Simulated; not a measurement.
# Bi2O4ISmTlSc3B, r2SCAN: a self-consistent calculation at fixed positions

Program: an electronic-structure code (development build), plane waves with its own PAW datasets. The cell is a stack of two films. It was generated, and needn't be a real material.

## Input

Lengths are in Å, energies in eV and positions fractional. Keys for the starting density, mixing and convergence are left out.

```yaml
crystal:
  lattice:
    - [4.23414, 0.062012, 0.01978]
    - [-0.062012, -4.142246, 0.014378]
    - [0.066764, -0.048531, 13.73939]
  atoms:
    - { symbol: Bi, position: [0.655095, 0.955127, 0.200815] }
    - { symbol: Bi, position: [0.634667, 0.964343, 0.508929] }
    - { symbol: O, position: [0.183807, 0.957023, 0.268671] }
    - { symbol: O, position: [0.639607, 0.472746, 0.273543] }
    - { symbol: O, position: [0.206239, 0.976496, 0.443749] }
    - { symbol: O, position: [0.64923, 0.45854, 0.440245] }
    - { symbol: I, position: [0.158413, 0.453113, 0.065711] }
    - { symbol: Sm, position: [0.162975, 0.450014, 0.368378] }
    - { symbol: Tl, position: [0.529294, 0.694566, 0.880812] }
    - { symbol: Sc, position: [0.06373, 0.689054, 0.698834] }
    - { symbol: Sc, position: [0.53465, 0.196385, 0.711767] }
    - { symbol: Sc, position: [0.048064, 0.205948, 0.884873] }
    - { symbol: B, position: [0.056453, 0.202087, 0.693324] }
kpoints:
  mp_grid: { grid: [4, 4, 2], shift: [0.5, 0.0, 0.5] }
magnetization:
  spin_polarized: false
scf:
  occupations: { method: fermi_dirac, width: 0.041 }
  lower_state_search: standard
hamiltonian:
  pseudopotentials: { kind: paw }
  xc: r2scan
basis:
  ecutwfc: 500
```

## Result

- Free energy: -60915.1683 eV per cell, -4685.7822 eV per atom (its zero depends on the PAW datasets)
- Energy extrapolated to zero smearing: -60915.1122 eV per cell
- Valence electrons: 136
- k-points at the start of the run: 16
- Spin: not polarised

Electrons near each atom are the smooth valence density's integral over a sphere (radii in Å: Bi 1.40, O 0.95, I 1.40, Sm 1.40, Tl 1.40, Sc 1.40, B 1.15). The spheres may overlap, only waves up to 11 Å⁻¹ are summed, and the values aren't ionic charges.

| Atom | Electrons |
|---|---|
| Bi 1 | 12.66 |
| Bi 2 | 12.88 |
| O 3 | 5.67 |
| O 4 | 5.67 |
| O 5 | 5.77 |
| O 6 | 5.71 |
| I 7 | 15.18 |
| Sm 8 | 13.76 |
| Tl 9 | 11.52 |
| Sc 10 | 9.99 |
| Sc 11 | 10.00 |
| Sc 12 | 9.56 |
| B 13 | 3.20 |

Long-wave Fourier components of the smooth valence density, as its integral over the cell times exp(-iG·r), in electrons:

| h k l | d, Å | Re | Im |
|---|---|---|---|
| 0 0 1 | 13.739 | -7.73 | -8.13 |
| 0 0 2 | 6.869 | -7.54 | 13.3 |
| 0 0 3 | 4.580 | -3.00 | -8.87 |
| 1 0 0 | 4.233 | -2.64 | -8.51 |
| 0 1 0 | 4.141 | -3.54 | -3.42 |
| 1 0 1 | 4.056 | 4.80 | -7.08 |
| 1 0 -1 | 4.034 | 9.19 | -7.27 |
| 0 1 1 | 3.973 | -10.9 | 2.58 |
| 0 1 -1 | 3.957 | -11.6 | -4.75 |
| 1 0 2 | 3.619 | 8.00 | -4.22 |
| 1 0 -2 | 3.588 | -4.60 | -3.34 |
| 0 1 2 | 3.558 | -3.55 | -9.90 |
| 0 1 -2 | 3.535 | -6.40 | 7.64 |
| 0 0 4 | 3.435 | 2.14 | 15.6 |

This state isn't known to be the ground state.
